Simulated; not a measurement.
# Se8RbBe5, PBE: a self-consistent calculation at fixed positions

Program: an electronic-structure code (development build), plane waves with its own PAW datasets. The cell is a known structure type with other elements put in, then strained and with its atoms displaced. It was generated, and needn't be a real material.

## Input

Lengths are in Å, energies in eV and positions fractional. Keys for the starting density, mixing and convergence are left out.

```yaml
crystal:
  lattice:
    - [0.007895, 3.435567, 0.008331]
    - [8.828474, -1.697389, 0.00298]
    - [2.174147, -0.015161, -8.319949]
  atoms:
    - { symbol: Se, position: [0.241089, 0.480591, 0.855029] }
    - { symbol: Se, position: [0.80284, 0.526887, 0.153387] }
    - { symbol: Rb, position: [0.522586, 0.00868, 0.498936] }
    - { symbol: Se, position: [0.142487, 0.327389, 0.510694] }
    - { symbol: Se, position: [0.794758, 0.662799, 0.493675] }
    - { symbol: Se, position: [0.128731, 0.169153, 0.155904] }
    - { symbol: Se, position: [0.87535, 0.820788, 0.83618] }
    - { symbol: Se, position: [0.577201, 0.158106, 0.846792] }
    - { symbol: Se, position: [0.434449, 0.839598, 0.161113] }
    - { symbol: Be, position: [0.288882, 0.586432, 0.325992] }
    - { symbol: Be, position: [0.711733, 0.403219, 0.661133] }
    - { symbol: Be, position: [0.338588, 0.684382, 0.996053] }
    - { symbol: Be, position: [0.643419, 0.30679, 0.026313] }
    - { symbol: Be, position: [0.015925, 0.99805, 0.996755] }
kpoints:
  mp_grid: { grid: [5, 2, 2], shift: [0.0, 0.0, 0.5] }
magnetization:
  spin_polarized: false
scf:
  occupations: { method: fermi_dirac }
  lower_state_search: "off"
hamiltonian:
  pseudopotentials: { kind: paw }
  xc: pbe
basis:
  ecutwfc: 420
```

## Result

- Free energy: -47486.9572 eV per cell, -3391.9255 eV per atom (its zero depends on the PAW datasets)
- Energy extrapolated to zero smearing: -47486.8049 eV per cell
- Valence electrons: 147
- k-points at the start of the run: 10
- Spin: not polarised

Electrons near each atom are the smooth valence density's integral over a sphere (radii in Å: Se 1.40, Rb 1.40, Be 1.31). The spheres may overlap, only waves up to 11 Å⁻¹ are summed, and the values aren't ionic charges.

| Atom | Electrons |
|---|---|
| Se 1 | 14.94 |
| Se 2 | 15.08 |
| Rb 3 | 7.50 |
| Se 4 | 15.00 |
| Se 5 | 14.91 |
| Se 6 | 15.13 |
| Se 7 | 15.01 |
| Se 8 | 15.06 |
| Se 9 | 15.08 |
| Be 10 | 1.93 |
| Be 11 | 1.88 |
| Be 12 | 2.18 |
| Be 13 | 2.19 |
| Be 14 | 2.05 |

Long-wave Fourier components of the smooth valence density, as its integral over the cell times exp(-iG·r), in electrons:

| h k l | d, Å | Re | Im |
|---|---|---|---|
| 0 1 0 | 8.547 | -9.13 | 0.26 |
| 0 0 1 | 8.322 | 15.9 | -0.39 |
| 0 1 1 | 6.894 | 12.1 | 0.29 |
| 0 1 -1 | 5.329 | 3.21 | 0.67 |
| 0 2 0 | 4.274 | -8.25 | -3.73 |
| 0 2 1 | 4.263 | 0.46 | -2.05 |
| 0 1 2 | 4.178 | -9.64 | -3.69 |
| 0 0 2 | 4.161 | 4.65 | -0.62 |
| 0 2 -1 | 3.463 | 13.1 | 0.44 |
| 0 2 2 | 3.447 | -5.46 | -1.35 |
| 0 1 -2 | 3.417 | -7.98 | -2.51 |
| 1 0 0 | 3.372 | 5.21 | 2.56 |
| 1 -1 0 | 3.365 | 8.63 | 2.46 |
| 1 -1 -1 | 3.180 | -4.35 | -4.13 |

This state isn't known to be the ground state.
